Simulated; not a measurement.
# Er4P7Cu4As, r2SCAN: a self-consistent calculation at fixed positions

Program: an electronic-structure code (development build), plane waves with its own PAW datasets. The cell is a crystal's, with a point defect. It was generated, and needn't be a real material.

## Input

Lengths are in Å, energies in eV and positions fractional. Keys for the starting density, mixing and convergence are left out.

```yaml
crystal:
  lattice:
    - [3.665356, -0.034352, 0.041665]
    - [-0.176855, 19.363824, 0.405829]
    - [0.035817, 0.078693, 3.892837]
  atoms:
    - { symbol: Er, position: [0.247656, 0.116172, 0.747136] }
    - { symbol: Er, position: [0.292546, 0.61976, 0.714611] }
    - { symbol: Er, position: [0.758237, 0.883687, 0.250513] }
    - { symbol: Er, position: [0.752546, 0.383507, 0.254268] }
    - { symbol: P, position: [0.328842, 0.002481, 0.244611] }
    - { symbol: P, position: [0.228875, 0.509412, 0.244798] }
    - { symbol: P, position: [0.738512, 0.000268, 0.750909] }
    - { symbol: P, position: [0.794972, 0.502833, 0.722957] }
    - { symbol: Cu, position: [0.235343, 0.25138, 0.268848] }
    - { symbol: Cu, position: [0.303138, 0.755414, 0.267114] }
    - { symbol: Cu, position: [0.775877, 0.742944, 0.754464] }
    - { symbol: Cu, position: [0.712421, 0.24314, 0.737414] }
    - { symbol: P, position: [0.230628, 0.333383, 0.773536] }
    - { symbol: As, position: [0.255714, 0.834643, 0.753819] }
    - { symbol: P, position: [0.80449, 0.671859, 0.229998] }
    - { symbol: P, position: [0.738705, 0.168395, 0.249566] }
kpoints:
  mp_grid: { grid: [5, 1, 5], shift: [0.0, 0.5, 0.5] }
magnetization:
  spin_polarized: false
scf:
  occupations: { method: fermi_dirac }
  lower_state_search: standard
hamiltonian:
  pseudopotentials: { kind: paw }
  xc: r2scan
basis:
  ecutwfc: 500
```

## Result

- Free energy: -85103.5629 eV per cell, -5318.9727 eV per atom (its zero depends on the PAW datasets)
- Energy extrapolated to zero smearing: -85102.8458 eV per cell
- Valence electrons: 214
- k-points at the start of the run: 13
- Spin: not polarised

Electrons near each atom are the smooth valence density's integral over a sphere (radii in Å: Er 1.40, P 1.39, Cu 1.40, As 1.40). The spheres may overlap, only waves up to 11 Å⁻¹ are summed, and the values aren't ionic charges.

| Atom | Electrons |
|---|---|
| Er 1 | 20.04 |
| Er 2 | 20.06 |
| Er 3 | 20.07 |
| Er 4 | 20.00 |
| P 5 | 4.49 |
| P 6 | 4.43 |
| P 7 | 4.48 |
| P 8 | 4.43 |
| Cu 9 | 18.76 |
| Cu 10 | 18.82 |
| Cu 11 | 18.85 |
| Cu 12 | 18.74 |
| P 13 | 4.67 |
| As 14 | 14.39 |
| P 15 | 4.78 |
| P 16 | 4.73 |

Long-wave Fourier components of the smooth valence density, as its integral over the cell times exp(-iG·r), in electrons:

| h k l | d, Å | Re | Im |
|---|---|---|---|
| 0 1 0 | 19.349 | 5.98 | 9.23 |
| 0 2 0 | 9.675 | -61.4 | 6.23 |
| 0 3 0 | 6.450 | -9.66 | 0.12 |
| 0 4 0 | 4.837 | -2.36 | -4.34 |
| 0 0 1 | 3.890 | -8.20 | 8.60 |
| 0 5 0 | 3.870 | 4.76 | -8.70 |
| 0 1 1 | 3.844 | -4.68 | 4.60 |
| 0 1 -1 | 3.783 | 10.4 | -4.55 |
| 1 0 0 | 3.664 | -7.60 | -7.86 |
| 0 2 1 | 3.662 | 54.9 | -1.12 |
| 1 -1 0 | 3.613 | -6.50 | -2.28 |
| 1 1 0 | 3.588 | 6.63 | -7.76 |
| 0 2 -1 | 3.558 | -47.8 | 8.30 |
| 1 -2 0 | 3.449 | 47.0 | 0.58 |

This state isn't known to be the ground state.
